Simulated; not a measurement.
# Tl2CdGeSe4, a composed functional: a self-consistent calculation at fixed positions

Program: an electronic-structure code (development build), plane waves with its own PAW datasets. The cell is a slab in vacuum. It was generated, and needn't be a real material.

## Input

Lengths are in Å, energies in eV and positions fractional. Keys for the starting density, mixing and convergence are left out.

```yaml
crystal:
  lattice:
    - [6.756607, 0.0, 0.0]
    - [-1.754775, -6.513073, 0.0]
    - [0.0, 0.0, 17.465177]
  atoms:
    - { symbol: Tl, position: [0.199492, 0.808109, 0.219888] }
    - { symbol: Tl, position: [0.402039, 0.594428, 0.06722] }
    - { symbol: Cd, position: [0.688963, 0.290246, 0.22416] }
    - { symbol: Ge, position: [0.901558, 0.111602, 0.061209] }
    - { symbol: Se, position: [0.287842, 0.08768, 0.048041] }
    - { symbol: Se, position: [0.887547, 0.481646, 0.081209] }
    - { symbol: Se, position: [0.31029, 0.340237, 0.244173] }
    - { symbol: Se, position: [0.742728, 0.91482, 0.185844] }
kpoints:
  mp_grid: { grid: [3, 3, 1], shift: [0.5, 0.0, 0.0] }
magnetization:
  spin_polarized: false
scf:
  occupations: { method: fermi_dirac }
  lower_state_search: "off"
hamiltonian:
  pseudopotentials: { kind: paw }
  xc: { exchange: r2scan, correlation: pbesol }
basis:
  ecutwfc: 500
```

## Result

- Free energy: -57467.0172 eV per cell, -7183.3771 eV per atom (its zero depends on the PAW datasets)
- Energy extrapolated to zero smearing: -57466.9077 eV per cell
- Valence electrons: 124
- k-points at the start of the run: 5
- Spin: not polarised

Electrons near each atom are the smooth valence density's integral over a sphere (radii in Å: Tl 1.40, Cd 1.40, Ge 1.40, Se 1.40). The spheres may overlap, only waves up to 11 Å⁻¹ are summed, and the values aren't ionic charges.

| Atom | Electrons |
|---|---|
| Tl 1 | 11.10 |
| Tl 2 | 11.11 |
| Cd 3 | 18.52 |
| Ge 4 | 12.53 |
| Se 5 | 14.78 |
| Se 6 | 14.90 |
| Se 7 | 14.82 |
| Se 8 | 14.92 |

Long-wave Fourier components of the smooth valence density, as its integral over the cell times exp(-iG·r), in electrons:

| h k l | d, Å | Re | Im |
|---|---|---|---|
| 0 0 1 | 17.465 | 65.6 | -85.0 |
| 0 0 2 | 8.733 | -16.8 | -62.1 |
| 1 0 0 | 6.524 | -0.56 | 3.23 |
| 0 1 0 | 6.513 | 2.54 | -23.4 |
| 1 0 1 | 6.112 | 13.2 | 6.43 |
| 1 0 -1 | 6.112 | 0.34 | -3.11 |
| 0 1 1 | 6.103 | -11.7 | -8.62 |
| 0 1 -1 | 6.103 | 20.6 | -9.43 |
| 0 0 3 | 5.822 | -11.5 | -3.11 |
| 1 -1 0 | 5.359 | -1.94 | -1.64 |
| 1 0 2 | 5.226 | 24.2 | -14.1 |
| 1 0 -2 | 5.226 | 2.00 | -2.01 |
| 0 1 2 | 5.221 | -0.79 | 2.12 |
| 0 1 -2 | 5.221 | 7.39 | 8.14 |

This state isn't known to be the ground state.
